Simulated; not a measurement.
# Sc3SnB, r2SCAN: a self-consistent calculation at fixed positions

Program: an electronic-structure code (development build), plane waves with its own PAW datasets. The cell is strained, with displaced atoms. It was generated, and needn't be a real material.

## Input

Lengths are in Å, energies in eV and positions fractional. Keys for the starting density, mixing and convergence are left out.

```yaml
crystal:
  lattice:
    - [4.456171, -0.032274, -0.014388]
    - [-0.032274, 4.618421, 0.094571]
    - [-0.014388, 0.094571, 4.449578]
  atoms:
    - { symbol: Sc, position: [0.038339, 0.519835, 0.547028] }
    - { symbol: Sc, position: [0.458253, 0.014576, 0.494429] }
    - { symbol: Sc, position: [0.520443, 0.491007, 0.987527] }
    - { symbol: Sn, position: [0.994447, 0.951152, 0.008969] }
    - { symbol: B, position: [0.501872, 0.479594, 0.531341] }
kpoints:
  mp_grid: { grid: [4, 4, 4], shift: [0.5, 0.5, 0.0] }
magnetization:
  spin_polarized: false
scf:
  occupations: { method: fermi_dirac, width: 0.0143 }
  lower_state_search: "off"
hamiltonian:
  pseudopotentials: { kind: paw }
  xc: r2scan
basis:
  ecutwfc: 500
```

## Result

- Free energy: -12619.1524 eV per cell, -2523.8305 eV per atom (its zero depends on the PAW datasets)
- Energy extrapolated to zero smearing: -12619.1524 eV per cell
- Valence electrons: 50
- k-points at the start of the run: 32
- Spin: not polarised

Electrons near each atom are the smooth valence density's integral over a sphere (radii in Å: Sc 1.40, Sn 1.40, B 1.15). The spheres may overlap, only waves up to 11 Å⁻¹ are summed, and the values aren't ionic charges.

| Atom | Electrons |
|---|---|
| Sc 1 | 9.84 |
| Sc 2 | 9.71 |
| Sc 3 | 9.84 |
| Sn 4 | 12.46 |
| B 5 | 3.22 |

Long-wave Fourier components of the smooth valence density, as its integral over the cell times exp(-iG·r), in electrons:

| h k l | d, Å | Re | Im |
|---|---|---|---|
| 0 1 0 | 4.615 | -0.37 | 2.80 |
| 1 0 0 | 4.456 | 0.20 | -2.70 |
| 0 0 1 | 4.447 | 0.46 | 2.67 |
| 0 1 1 | 3.271 | 3.12 | -1.23 |
| 1 -1 0 | 3.228 | 3.89 | -5.36 |
| 1 1 0 | 3.183 | 3.81 | 3.93 |
| 1 0 -1 | 3.157 | 3.65 | 3.65 |
| 1 0 1 | 3.138 | 4.30 | 5.04 |
| 0 1 -1 | 3.138 | 3.05 | 5.72 |
| 1 -1 -1 | 2.655 | 22.3 | -0.34 |
| 1 1 1 | 2.619 | 21.1 | -0.18 |
| 1 -1 1 | 2.572 | 21.1 | -2.57 |
| 1 1 -1 | 2.559 | 21.6 | 1.82 |
| 0 2 0 | 2.308 | 20.2 | 2.34 |

This state isn't known to be the ground state.
